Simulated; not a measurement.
# Ga2Si4, a composed functional: a self-consistent calculation at fixed positions

Program: an electronic-structure code (development build), plane waves with its own PAW datasets. The cell is a known structure type with other elements put in, then strained and with its atoms displaced. It was generated, and needn't be a real material.

## Input

Lengths are in Å, energies in eV and positions fractional. Keys for the starting density, mixing and convergence are left out.

```yaml
crystal:
  lattice:
    - [0.031787, 3.737498, -0.001637]
    - [3.683735, 0.031787, 0.032103]
    - [1.802189, 1.887476, -6.46311]
  atoms:
    - { symbol: Ga, position: [0.999809, 0.0133, 0.989505] }
    - { symbol: Ga, position: [0.784426, 0.278817, 0.490274] }
    - { symbol: Si, position: [0.393131, 0.448467, 0.180101] }
    - { symbol: Si, position: [0.183249, 0.654179, 0.667369] }
    - { symbol: Si, position: [0.285489, 0.812544, 0.338982] }
    - { symbol: Si, position: [0.601758, 0.602621, 0.84132] }
kpoints:
  mp_grid: { grid: [3, 3, 2], shift: [0, 0, 0] }
magnetization:
  spin_polarized: false
scf:
  occupations: { method: fermi_dirac }
hamiltonian:
  pseudopotentials: { kind: paw }
  xc:
    exchange: pbe
    correlation: pbe
    exx: { coeff: 0.211, omega: 0.273 }
basis:
  ecutwfc: 420
```

## Result

The hybrid ran on the mesh above. Its free energy and density were then corrected to a 5×5×3 mesh, by adding the change that a PBE run showed between the two meshes.

- Free energy: -10106.4893 eV per cell, -1684.4149 eV per atom (its zero depends on the PAW datasets)
- Valence electrons: 42
- k-points at the start of the run: 10
- Spin: not polarised

Electrons near each atom are the smooth valence density's integral over a sphere (radii in Å: Ga 1.40, Si 1.40). The spheres may overlap, only waves up to 11 Å⁻¹ are summed, and the values aren't ionic charges.

| Atom | Electrons |
|---|---|
| Ga 1 | 12.05 |
| Ga 2 | 12.11 |
| Si 3 | 4.11 |
| Si 4 | 3.98 |
| Si 5 | 4.21 |
| Si 6 | 3.93 |

Long-wave Fourier components of the smooth valence density, as its integral over the cell times exp(-iG·r), in electrons:

| h k l | d, Å | Re | Im |
|---|---|---|---|
| 0 0 1 | 6.478 | -0.20 | -0.10 |
| 1 0 1 | 3.592 | 5.08 | -6.42 |
| 1 0 0 | 3.590 | 9.69 | 6.47 |
| 0 1 0 | 3.559 | 4.89 | -7.18 |
| 0 1 1 | 3.526 | 8.66 | 7.46 |
| 0 0 2 | 3.239 | 16.1 | 2.65 |
| 1 0 2 | 2.827 | 9.36 | 10.3 |
| 0 1 -1 | 2.826 | 10.7 | 7.11 |
| 1 0 -1 | 2.824 | 6.61 | -8.61 |
| 0 1 2 | 2.779 | 8.33 | -8.33 |
| 1 1 1 | 2.646 | 0.48 | 2.00 |
| 1 -1 0 | 2.601 | -0.08 | 1.30 |
| 1 1 0 | 2.459 | 16.6 | -3.68 |
| 1 1 2 | 2.439 | 16.5 | -1.87 |

This state isn't known to be the ground state.
